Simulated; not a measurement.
# Mn4Ge4Y4, PBE with spin-orbit coupling: a self-consistent calculation at fixed positions

Program: an electronic-structure code (development build), plane waves with its own PAW datasets. The cell matches entry 1533963 of the Crystallography Open Database, at 0.996 times its volume per atom.

## Input

Lengths are in Å, energies in eV and positions fractional. Keys for the starting density, mixing and convergence are left out.

```yaml
crystal:
  lattice:
    - [7.032571, 0.0, 0.0]
    - [0.0, 4.100919, 0.0]
    - [0.0, 0.0, 8.157902]
  atoms:
    - { symbol: Mn, position: [0.151, 0.25, 0.053] }
    - { symbol: Mn, position: [0.349, 0.75, 0.553] }
    - { symbol: Mn, position: [0.651, 0.25, 0.447] }
    - { symbol: Mn, position: [0.849, 0.75, 0.947] }
    - { symbol: Ge, position: [0.271, 0.25, 0.369] }
    - { symbol: Ge, position: [0.229, 0.75, 0.869] }
    - { symbol: Ge, position: [0.771, 0.25, 0.131] }
    - { symbol: Ge, position: [0.729, 0.75, 0.631] }
    - { symbol: "Y", position: [0.024, 0.25, 0.683] }
    - { symbol: "Y", position: [0.476, 0.75, 0.183] }
    - { symbol: "Y", position: [0.524, 0.25, 0.817] }
    - { symbol: "Y", position: [0.976, 0.75, 0.317] }
kpoints:
  mp_grid: { grid: [3, 5, 3], shift: [0.0, 0.5, 0.0] }
magnetization:
  noncollinear: true
  spin_orbit: true
scf:
  occupations: { method: fermi_dirac }
hamiltonian:
  pseudopotentials: { kind: paw_fr }
  xc: pbe
basis:
  ecutwfc: 420
```

## Result

- Free energy: -48177.1539 eV per cell, -4014.7628 eV per atom (its zero depends on the PAW datasets)
- Energy extrapolated to zero smearing: -48176.8175 eV per cell
- Valence electrons: 160
- k-points at the start of the run: 12
- Spin: spinor wavefunctions, with every site's spin moment under 0.01 μB

Electrons near each atom are the smooth valence density's integral over a sphere (radii in Å: Mn 1.40, Ge 1.40, Y 1.40). The spheres may overlap, only waves up to 11 Å⁻¹ are summed, and the values aren't ionic charges.

| Atom | Electrons |
|---|---|
| Mn 1 | 14.32 |
| Mn 2 | 14.32 |
| Mn 3 | 14.32 |
| Mn 4 | 14.32 |
| Ge 5 | 13.11 |
| Ge 6 | 13.11 |
| Ge 7 | 13.11 |
| Ge 8 | 13.11 |
| Y 9 | 8.92 |
| Y 10 | 8.92 |
| Y 11 | 8.92 |
| Y 12 | 8.92 |

Long-wave Fourier components of the smooth valence density, as the integral over the cell of the density times exp(-iG·r), in electrons:

| h k l | d, Å | Re | Im |
|---|---|---|---|
| 1 0 1 | 5.327 | 19.9 | 0.00 |
| 1 0 -1 | 5.327 | 19.9 | 0.00 |
| 0 0 2 | 4.079 | 16.1 | 0.00 |
| 0 1 1 | 3.664 | -23.2 | 0.00 |
| 0 1 -1 | 3.664 | 23.2 | 0.00 |
| 1 0 2 | 3.528 | 16.1 | 0.00 |
| 1 0 -2 | 3.528 | -16.1 | 0.00 |
| 2 0 0 | 3.516 | -31.7 | 0.00 |
| 1 1 1 | 3.249 | -4.91 | 0.00 |
| 1 1 -1 | 3.249 | -4.91 | 0.00 |
| 1 -1 1 | 3.249 | 4.91 | 0.00 |
| 1 -1 -1 | 3.249 | 4.91 | 0.00 |
| 2 0 1 | 3.229 | 0.53 | 0.00 |
| 2 0 -1 | 3.229 | -0.53 | 0.00 |

A later search on this cell and these settings reached a state 262 meV per atom lower, so the state above isn't the ground state.
